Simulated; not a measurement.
# Ir4Si4, PBE: a self-consistent calculation at fixed positions

Program: an electronic-structure code (development build), plane waves with its own PAW datasets. The cell is a slab in vacuum. It was generated, and needn't be a real material.

## Input

Lengths are in Å, energies in eV and positions fractional. Keys for the starting density, mixing and convergence are left out.

```yaml
crystal:
  lattice:
    - [6.113811, 0.0, 0.0]
    - [-0.058144, 5.552817, 0.0]
    - [0.0, 0.0, 11.328894]
  atoms:
    - { symbol: Ir, position: [0.209671, 0.499753, 0.223256] }
    - { symbol: Ir, position: [0.326761, 0.03988, 0.224647] }
    - { symbol: Ir, position: [0.800526, 0.477816, 0.068746] }
    - { symbol: Ir, position: [0.732574, 0.032588, 0.102139] }
    - { symbol: Si, position: [0.435928, 0.236279, 0.067442] }
    - { symbol: Si, position: [0.079384, 0.811046, 0.096979] }
    - { symbol: Si, position: [0.538839, 0.738817, 0.225199] }
    - { symbol: Si, position: [0.944428, 0.154893, 0.222968] }
kpoints:
  mp_grid: { grid: [3, 3, 1], shift: [0.5, 0.0, 0.0] }
magnetization:
  spin_polarized: false
scf:
  occupations: { method: fermi_dirac }
  lower_state_search: "off"
hamiltonian:
  pseudopotentials: { kind: paw }
  xc: pbe
basis:
  ecutwfc: 420
```

## Result

- Free energy: -50278.4629 eV per cell, -6284.8079 eV per atom (its zero depends on the PAW datasets)
- Energy extrapolated to zero smearing: -50278.3936 eV per cell
- Valence electrons: 84
- k-points at the start of the run: 5
- Spin: not polarised

Electrons near each atom are the smooth valence density's integral over a sphere (radii in Å: Ir 1.40, Si 1.40). The spheres may overlap, only waves up to 11 Å⁻¹ are summed, and the values aren't ionic charges.

| Atom | Electrons |
|---|---|
| Ir 1 | 16.01 |
| Ir 2 | 16.45 |
| Ir 3 | 15.83 |
| Ir 4 | 16.62 |
| Si 5 | 3.92 |
| Si 6 | 3.57 |
| Si 7 | 3.82 |
| Si 8 | 4.29 |

Long-wave Fourier components of the smooth valence density, as the integral over the cell of the density times exp(-iG·r), in electrons:

| h k l | d, Å | Re | Im |
|---|---|---|---|
| 0 0 1 | 11.329 | 40.7 | -59.5 |
| 1 0 0 | 6.114 | -0.36 | 0.51 |
| 0 0 2 | 5.664 | -16.4 | -40.8 |
| 0 1 0 | 5.553 | 1.87 | -8.27 |
| 1 0 1 | 5.380 | -9.51 | 19.6 |
| 1 0 -1 | 5.380 | 13.7 | 15.8 |
| 0 1 1 | 4.986 | -5.83 | -8.65 |
| 0 1 -1 | 4.986 | 4.55 | -1.19 |
| 1 0 2 | 4.155 | 16.9 | 30.6 |
| 1 0 -2 | 4.155 | -8.38 | 33.0 |
| 1 -1 0 | 4.132 | -14.1 | 0.59 |
| 1 1 0 | 4.089 | -10.7 | 2.95 |
| 0 1 2 | 3.965 | -9.25 | -2.96 |
| 0 1 -2 | 3.965 | -0.32 | 3.21 |

This state isn't known to be the ground state.
